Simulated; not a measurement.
# Lu4Ru4B8, PBE: a self-consistent calculation at fixed positions

Program: an electronic-structure code (development build), plane waves with its own PAW datasets. The cell is strained, with displaced atoms. It was generated, and needn't be a real material.

## Input

Lengths are in Å, energies in eV and positions fractional. Keys for the starting density, mixing and convergence are left out.

```yaml
crystal:
  lattice:
    - [5.900123, -0.136437, 0.014824]
    - [-0.122814, 5.311142, 0.043738]
    - [0.016037, 0.052563, 6.532808]
  atoms:
    - { symbol: Lu, position: [0.992788, 0.22601, 0.160695] }
    - { symbol: Lu, position: [0.476311, 0.727859, 0.648429] }
    - { symbol: Lu, position: [0.503777, 0.255321, 0.357804] }
    - { symbol: Lu, position: [0.98396, 0.779933, 0.83275] }
    - { symbol: Ru, position: [0.218618, 0.208229, 0.653916] }
    - { symbol: Ru, position: [0.322567, 0.82071, 0.163158] }
    - { symbol: Ru, position: [0.677772, 0.246764, 0.83792] }
    - { symbol: Ru, position: [0.827318, 0.740468, 0.333468] }
    - { symbol: B, position: [0.374648, 0.08719, 0.964379] }
    - { symbol: B, position: [0.099912, 0.966217, 0.479098] }
    - { symbol: B, position: [0.850319, 0.416003, 0.548884] }
    - { symbol: B, position: [0.657399, 0.563419, 0.030115] }
    - { symbol: B, position: [0.6113, 0.923053, 0.028995] }
    - { symbol: B, position: [0.893725, 0.035658, 0.507789] }
    - { symbol: B, position: [0.134641, 0.570605, 0.476202] }
    - { symbol: B, position: [0.322667, 0.39114, 0.003299] }
kpoints:
  mp_grid: { grid: [3, 4, 3], shift: [0.0, 0.0, 0.5] }
magnetization:
  spin_polarized: false
scf:
  occupations: { method: fermi_dirac }
  lower_state_search: "off"
hamiltonian:
  pseudopotentials: { kind: paw }
  xc: pbe
basis:
  ecutwfc: 420
```

## Result

- Free energy: -83693.2900 eV per cell, -5230.8306 eV per atom (its zero depends on the PAW datasets)
- Energy extrapolated to zero smearing: -83693.1513 eV per cell
- Valence electrons: 188
- k-points at the start of the run: 19
- Spin: not polarised

Electrons near each atom are the smooth valence density's integral over a sphere (radii in Å: Lu 1.40, Ru 1.40, B 1.15). The spheres may overlap, only waves up to 11 Å⁻¹ are summed, and the values aren't ionic charges.

| Atom | Electrons |
|---|---|
| Lu 1 | 23.16 |
| Lu 2 | 23.03 |
| Lu 3 | 23.16 |
| Lu 4 | 23.07 |
| Ru 5 | 15.63 |
| Ru 6 | 15.54 |
| Ru 7 | 15.46 |
| Ru 8 | 15.48 |
| B 9 | 3.63 |
| B 10 | 4.01 |
| B 11 | 2.86 |
| B 12 | 2.82 |
| B 13 | 3.31 |
| B 14 | 3.74 |
| B 15 | 2.84 |
| B 16 | 2.87 |

Long-wave Fourier components of the smooth valence density, as its integral over the cell times exp(-iG·r), in electrons:

| h k l | d, Å | Re | Im |
|---|---|---|---|
| 0 0 1 | 6.532 | -4.76 | 0.10 |
| 1 0 0 | 5.895 | -1.92 | -0.97 |
| 0 1 0 | 5.306 | 13.0 | -2.16 |
| 1 0 1 | 4.389 | 27.2 | 1.38 |
| 1 0 -1 | 4.364 | 22.8 | 6.81 |
| 0 1 1 | 4.152 | -18.2 | -2.63 |
| 0 1 -1 | 4.086 | 31.2 | 1.43 |
| 1 -1 0 | 4.038 | 8.34 | -11.6 |
| 1 1 0 | 3.856 | 7.69 | -3.25 |
| 1 -1 -1 | 3.448 | -17.4 | -1.71 |
| 1 -1 1 | 3.421 | -13.3 | 5.92 |
| 1 1 1 | 3.344 | 6.06 | 1.54 |
| 1 1 -1 | 3.298 | 17.5 | -7.28 |
| 0 0 2 | 3.266 | -32.4 | -1.77 |

This state isn't known to be the ground state.
